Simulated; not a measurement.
# Pr2Fe2Ge4, a composed functional: a self-consistent calculation at fixed positions

Program: an electronic-structure code (development build), plane waves with its own PAW datasets. The cell is a known structure type with other elements put in, at an estimated volume. It was generated, and needn't be a real material.

## Input

Lengths are in Å, energies in eV and positions fractional. Keys for the starting density, mixing and convergence are left out.

```yaml
crystal:
  lattice:
    - [4.235127, 0.0, 0.0]
    - [2.117564, -8.794366, 0.0]
    - [0.0, 0.0, -4.145326]
  atoms:
    - { symbol: Pr, position: [0.1039, 0.7922, 0.75] }
    - { symbol: Pr, position: [0.8961, 0.2078, 0.25] }
    - { symbol: Fe, position: [0.7507, 0.4986, 0.75] }
    - { symbol: Fe, position: [0.2493, 0.5014, 0.25] }
    - { symbol: Ge, position: [0.4642, 0.0716, 0.75] }
    - { symbol: Ge, position: [0.5358, 0.9284, 0.25] }
    - { symbol: Ge, position: [0.32, 0.36, 0.75] }
    - { symbol: Ge, position: [0.68, 0.64, 0.25] }
kpoints:
  mp_grid: { grid: [5, 2, 4], shift: [0.0, 0.5, 0.0] }
magnetization:
  spin_polarized: false
scf:
  occupations: { method: fermi_dirac }
  lower_state_search: "off"
hamiltonian:
  pseudopotentials: { kind: paw }
  xc:
    exchange: { pbe: { weight: 1.0, kappa: 1.089, mu: 0.1295 } }
    correlation: pbesol
basis:
  ecutwfc: 420
```

## Result

- Free energy: -39638.8906 eV per cell, -4954.8613 eV per atom (its zero depends on the PAW datasets)
- Energy extrapolated to zero smearing: -39638.4167 eV per cell
- Valence electrons: 114
- k-points at the start of the run: 15
- Spin: not polarised

Electrons near each atom are the smooth valence density's integral over a sphere (radii in Å: Pr 1.40, Fe 1.40, Ge 1.40). The spheres may overlap, only waves up to 11 Å⁻¹ are summed, and the values aren't ionic charges.

| Atom | Electrons |
|---|---|
| Pr 1 | 10.43 |
| Pr 2 | 10.43 |
| Fe 3 | 15.79 |
| Fe 4 | 15.79 |
| Ge 5 | 13.22 |
| Ge 6 | 13.22 |
| Ge 7 | 13.28 |
| Ge 8 | 13.28 |

Long-wave Fourier components of the smooth valence density, as its integral over the cell times exp(-iG·r), in electrons:

| h k l | d, Å | Re | Im |
|---|---|---|---|
| 0 1 0 | 8.794 | -17.6 | 0.00 |
| 0 2 0 | 4.397 | 22.6 | 0.00 |
| 1 0 0 | 4.117 | -18.6 | 0.00 |
| 1 1 0 | 4.117 | -18.6 | 0.00 |
| 0 1 1 | 3.750 | 12.2 | 0.00 |
| 0 1 -1 | 3.750 | -12.2 | 0.00 |
| 1 2 0 | 3.433 | -1.42 | 0.00 |
| 1 -1 0 | 3.433 | -1.42 | 0.00 |
| 0 2 1 | 3.016 | -9.87 | 0.00 |
| 0 2 -1 | 3.016 | 9.87 | 0.00 |
| 0 3 0 | 2.932 | -9.19 | 0.00 |
| 1 0 1 | 2.921 | 5.36 | 0.00 |
| 1 0 -1 | 2.921 | -5.36 | 0.00 |
| 1 1 1 | 2.921 | -5.36 | 0.00 |

This state isn't known to be the ground state.
